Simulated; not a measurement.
# C2B4Li4, r2SCAN: a self-consistent calculation at fixed positions

Program: an electronic-structure code (development build), plane waves with its own PAW datasets. The cell is strained, with displaced atoms. It was generated, and needn't be a real material.

## Input

Lengths are in Å, energies in eV and positions fractional. Keys for the starting density, mixing and convergence are left out.

```yaml
crystal:
  lattice:
    - [4.235625, 0.082195, 0.035499]
    - [0.082195, 4.284796, 0.03265]
    - [0.060944, 0.056052, 7.225138]
  atoms:
    - { symbol: C, position: [0.01756, 0.49406, 0.214999] }
    - { symbol: C, position: [0.491032, 0.037428, 0.803552] }
    - { symbol: B, position: [0.253662, 0.461197, 0.057141] }
    - { symbol: B, position: [0.508377, 0.754468, 0.937231] }
    - { symbol: B, position: [0.750413, 0.459018, 0.065115] }
    - { symbol: B, position: [0.530224, 0.246167, 0.948626] }
    - { symbol: Li, position: [0.988705, 0.98156, 0.503604] }
    - { symbol: Li, position: [0.492503, 0.563101, 0.496758] }
    - { symbol: Li, position: [0.524662, 0.988291, 0.19325] }
    - { symbol: Li, position: [0.041476, 0.491699, 0.784749] }
kpoints:
  mp_grid: { grid: [4, 4, 3], shift: [0.0, 0.0, 0.5] }
magnetization:
  spin_polarized: false
scf:
  occupations: { method: fermi_dirac, width: 0.0938 }
  lower_state_search: "off"
hamiltonian:
  pseudopotentials: { kind: paw }
  xc: r2scan
basis:
  ecutwfc: 500
```

## Result

- Free energy: -1944.8637 eV per cell, -194.4864 eV per atom (its zero depends on the PAW datasets)
- Energy extrapolated to zero smearing: -1944.8405 eV per cell
- Valence electrons: 32
- k-points at the start of the run: 26
- Spin: not polarised

Electrons near each atom are the smooth valence density's integral over a sphere (radii in Å: C 1.06, B 1.15, Li 1.40). The spheres may overlap, only waves up to 11 Å⁻¹ are summed, and the values aren't ionic charges.

| Atom | Electrons |
|---|---|
| C 1 | 3.85 |
| C 2 | 4.03 |
| B 3 | 3.42 |
| B 4 | 3.19 |
| B 5 | 3.38 |
| B 6 | 3.92 |
| Li 7 | 2.39 |
| Li 8 | 2.34 |
| Li 9 | 2.91 |
| Li 10 | 2.72 |

Long-wave Fourier components of the smooth valence density, as its integral over the cell times exp(-iG·r), in electrons:

| h k l | d, Å | Re | Im |
|---|---|---|---|
| 0 0 1 | 7.224 | 8.19 | -0.15 |
| 0 1 0 | 4.282 | -3.71 | -0.80 |
| 1 0 0 | 4.233 | -4.06 | -0.21 |
| 0 1 1 | 3.708 | -2.39 | 0.97 |
| 1 0 1 | 3.678 | -3.43 | -2.67 |
| 0 1 -1 | 3.660 | -3.05 | -5.13 |
| 1 0 -1 | 3.626 | -4.53 | 3.11 |
| 0 0 2 | 3.612 | 1.03 | 0.00 |
| 1 1 0 | 3.070 | -4.86 | 0.96 |
| 1 -1 0 | 2.954 | -4.90 | 1.23 |
| 1 1 1 | 2.849 | -5.71 | 0.71 |
| 1 1 -1 | 2.803 | -4.82 | 0.68 |
| 0 1 2 | 2.781 | -1.12 | 2.25 |
| 1 0 2 | 2.770 | -2.02 | -1.03 |

This state isn't known to be the ground state.
